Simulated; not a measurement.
# Tl3Lu, PBE: a self-consistent calculation at fixed positions

Program: an electronic-structure code (development build), plane waves with its own PAW datasets. The cell is strained, with displaced atoms. It was generated, and needn't be a real material.

## Input

Lengths are in Å, energies in eV and positions fractional. Keys for the starting density, mixing and convergence are left out.

```yaml
crystal:
  lattice:
    - [4.696904, -0.0671, -0.020485]
    - [-0.0671, 4.750812, -0.099985]
    - [-0.020485, -0.099985, 4.634318]
  atoms:
    - { symbol: Tl, position: [0.98703, 0.513336, 0.520962] }
    - { symbol: Tl, position: [0.498732, 0.013208, 0.496637] }
    - { symbol: Tl, position: [0.529831, 0.510366, 0.004162] }
    - { symbol: Lu, position: [0.98771, 0.983485, 0.992779] }
kpoints:
  mp_grid: { grid: [4, 4, 4], shift: [0.0, 0.5, 0.5] }
magnetization:
  spin_polarized: false
scf:
  occupations: { method: gaussian, width: 0.017 }
  lower_state_search: "off"
hamiltonian:
  pseudopotentials: { kind: paw }
  xc: pbe
basis:
  ecutwfc: 420
```

## Result

- Free energy: -49065.1268 eV per cell, -12266.2817 eV per atom (its zero depends on the PAW datasets)
- Energy extrapolated to zero smearing: -49065.1268 eV per cell
- Valence electrons: 64
- k-points at the start of the run: 32
- Spin: not polarised

Electrons near each atom are the smooth valence density's integral over a sphere (radii in Å: Tl 1.40, Lu 1.40). The spheres may overlap, only waves up to 11 Å⁻¹ are summed, and the values aren't ionic charges.

| Atom | Electrons |
|---|---|
| Tl 1 | 11.36 |
| Tl 2 | 11.34 |
| Tl 3 | 11.35 |
| Lu 4 | 22.79 |

Long-wave Fourier components of the smooth valence density, as its integral over the cell times exp(-iG·r), in electrons:

| h k l | d, Å | Re | Im |
|---|---|---|---|
| 0 1 0 | 4.746 | 11.0 | 2.83 |
| 1 0 0 | 4.695 | 11.1 | 4.15 |
| 0 0 1 | 4.631 | 11.1 | 1.76 |
| 0 1 -1 | 3.388 | 10.5 | 2.56 |
| 1 -1 0 | 3.387 | 10.5 | -3.42 |
| 1 0 -1 | 3.313 | 10.6 | 0.10 |
| 1 1 0 | 3.291 | 9.82 | 1.96 |
| 1 0 1 | 3.281 | 10.4 | 4.43 |
| 0 1 1 | 3.246 | 9.98 | 2.23 |
| 1 -1 1 | 2.765 | 35.0 | 0.29 |
| 1 1 -1 | 2.730 | 34.3 | 1.00 |
| 1 -1 -1 | 2.704 | 33.9 | 0.48 |
| 1 1 1 | 2.638 | 32.7 | 0.81 |
| 0 2 0 | 2.373 | 29.4 | 0.65 |

This state isn't known to be the ground state.
